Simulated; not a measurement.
# Tl2AgGeAs4, r2SCAN: a self-consistent calculation at fixed positions

Program: an electronic-structure code (development build), plane waves with its own PAW datasets. The cell is a known structure type with other elements put in, then strained and with its atoms displaced. It was generated, and needn't be a real material.

## Input

Lengths are in Å, energies in eV and positions fractional. Keys for the starting density, mixing and convergence are left out.

```yaml
crystal:
  lattice:
    - [-4.06808, 4.093057, 3.390132]
    - [4.011343, -4.051947, 3.272107]
    - [4.04625, 4.030117, -3.340544]
  atoms:
    - { symbol: Tl, position: [0.509872, 0.012867, 0.519419] }
    - { symbol: Tl, position: [0.996061, 0.494405, 0.499709] }
    - { symbol: Ag, position: [0.445262, 0.42637, 0.9883] }
    - { symbol: Ge, position: [0.985918, 0.996152, 0.97936] }
    - { symbol: As, position: [0.347147, 0.319899, 0.310694] }
    - { symbol: As, position: [0.583215, 0.902473, 0.997796] }
    - { symbol: As, position: [0.020969, 0.0341, 0.669157] }
    - { symbol: As, position: [0.964756, 0.607172, 0.96282] }
kpoints:
  mp_grid: { grid: [4, 4, 3], shift: [0.5, 0.0, 0.5] }
magnetization:
  spin_polarized: false
scf:
  occupations: { method: fermi_dirac }
  lower_state_search: "off"
hamiltonian:
  pseudopotentials: { kind: paw }
  xc: r2scan
basis:
  ecutwfc: 500
```

## Result

- Free energy: -54278.6540 eV per cell, -6784.8317 eV per atom (its zero depends on the PAW datasets)
- Energy extrapolated to zero smearing: -54278.5499 eV per cell
- Valence electrons: 119
- k-points at the start of the run: 24
- Spin: not polarised

Electrons near each atom are the smooth valence density's integral over a sphere (radii in Å: Tl 1.40, Ag 1.40, Ge 1.40, As 1.40). The spheres may overlap, only waves up to 11 Å⁻¹ are summed, and the values aren't ionic charges.

| Atom | Electrons |
|---|---|
| Tl 1 | 11.17 |
| Tl 2 | 11.16 |
| Ag 3 | 18.05 |
| Ge 4 | 13.45 |
| As 5 | 14.03 |
| As 6 | 13.79 |
| As 7 | 14.13 |
| As 8 | 13.79 |

Long-wave Fourier components of the smooth valence density, as its integral over the cell times exp(-iG·r), in electrons:

| h k l | d, Å | Re | Im |
|---|---|---|---|
| 1 -1 0 | 5.735 | 20.1 | -0.75 |
| 0 0 1 | 5.705 | 22.5 | 6.61 |
| 1 0 0 | 5.182 | 3.43 | -6.56 |
| 1 0 -1 | 5.177 | 2.93 | -11.3 |
| 0 1 -1 | 5.120 | 3.90 | -0.56 |
| 0 1 0 | 5.091 | 4.98 | -7.10 |
| 1 -1 1 | 4.061 | 20.7 | 0.22 |
| 1 -1 -1 | 4.028 | 21.9 | 1.83 |
| 1 1 -1 | 3.331 | 1.88 | -0.33 |
| 2 -1 0 | 3.216 | -5.39 | -29.7 |
| 2 -1 -1 | 3.206 | -6.61 | -33.7 |
| 1 0 1 | 3.184 | -11.7 | 23.3 |
| 1 0 -2 | 3.181 | -7.57 | 17.2 |
| 0 1 -2 | 3.176 | -5.32 | 29.4 |

This state isn't known to be the ground state.
